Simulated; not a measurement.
# Pr2Ag2, PBE: a self-consistent calculation at fixed positions

Program: an electronic-structure code (development build), plane waves with its own PAW datasets. The cell matches entry 1509511 of the Crystallography Open Database, at 0.991 times its volume per atom.

## Input

Lengths are in Å, energies in eV and positions fractional. Keys for the starting density, mixing and convergence are left out.

```yaml
crystal:
  lattice:
    - [3.76879972, 3.76879972, 0.0]
    - [3.76879972, -3.76879972, 0.0]
    - [0.0, 0.0, 3.76879972]
  atoms:
    - { symbol: Pr, position: [0.0, 0.5, 0.5], spin: 2.0 }
    - { symbol: Pr, position: [0.5, 0.0, 0.5], spin: 2.0 }
    - { symbol: Ag, position: [0.0, 0.0, 0.0] }
    - { symbol: Ag, position: [0.5, 0.5, 0.0] }
kpoints:
  mp_grid: { grid: [4, 4, 5], shift: [0.0, 0.0, 0.5] }
magnetization:
  spin_polarized: true
scf:
  occupations: { method: fermi_dirac }
hamiltonian:
  pseudopotentials: { kind: paw }
  xc: pbe
basis:
  ecutwfc: 420
```

## Result

- Free energy: -29051.2222 eV per cell, -7262.8055 eV per atom (its zero depends on the PAW datasets)
- Energy extrapolated to zero smearing: -29051.0089 eV per cell
- Valence electrons: 64
- k-points at the start of the run: 42 (the crystal's symmetry wasn't imposed)
- Spin: collinear
- Total spin moment of the cell: about 5.1 μB

Electrons near each atom are the smooth valence density's integral over a sphere (radii in Å: Pr 1.40, Ag 1.40). The spheres may overlap, only waves up to 11 Å⁻¹ are summed, and the values aren't ionic charges. The spin moments are the program's own, from other spheres that don't overlap.

| Atom | Electrons | Spin moment, μB |
|---|---|---|
| Pr 1 | 10.42 | 2.33 |
| Pr 2 | 10.42 | 2.33 |
| Ag 3 | 18.08 | 0.03 |
| Ag 4 | 18.08 | 0.03 |

Long-wave Fourier components of the smooth valence density, as its integral over the cell times exp(-iG·r), in electrons:

| h k l | d, Å | Re | Im |
|---|---|---|---|
| 0 0 1 | 3.769 | 14.4 | 0.00 |
| 1 1 0 | 3.769 | 14.4 | 0.00 |
| 1 -1 0 | 3.769 | 14.4 | 0.00 |
| 0 2 0 | 2.665 | 32.3 | 0.00 |
| 1 1 1 | 2.665 | 32.3 | 0.00 |
| 1 1 -1 | 2.665 | 32.3 | 0.00 |
| 1 -1 1 | 2.665 | 32.3 | 0.00 |
| 1 -1 -1 | 2.665 | 32.3 | 0.00 |
| 2 0 0 | 2.665 | 32.3 | 0.00 |
| 0 2 1 | 2.176 | 12.0 | 0.00 |
| 0 2 -1 | 2.176 | 12.0 | 0.00 |
| 2 0 1 | 2.176 | 12.0 | 0.00 |
| 2 0 -1 | 2.176 | 12.0 | 0.00 |
| 0 0 2 | 1.884 | 19.3 | 0.00 |

This state isn't known to be the ground state. An open f shell has many self-consistent states, and a run often ends in a higher one.
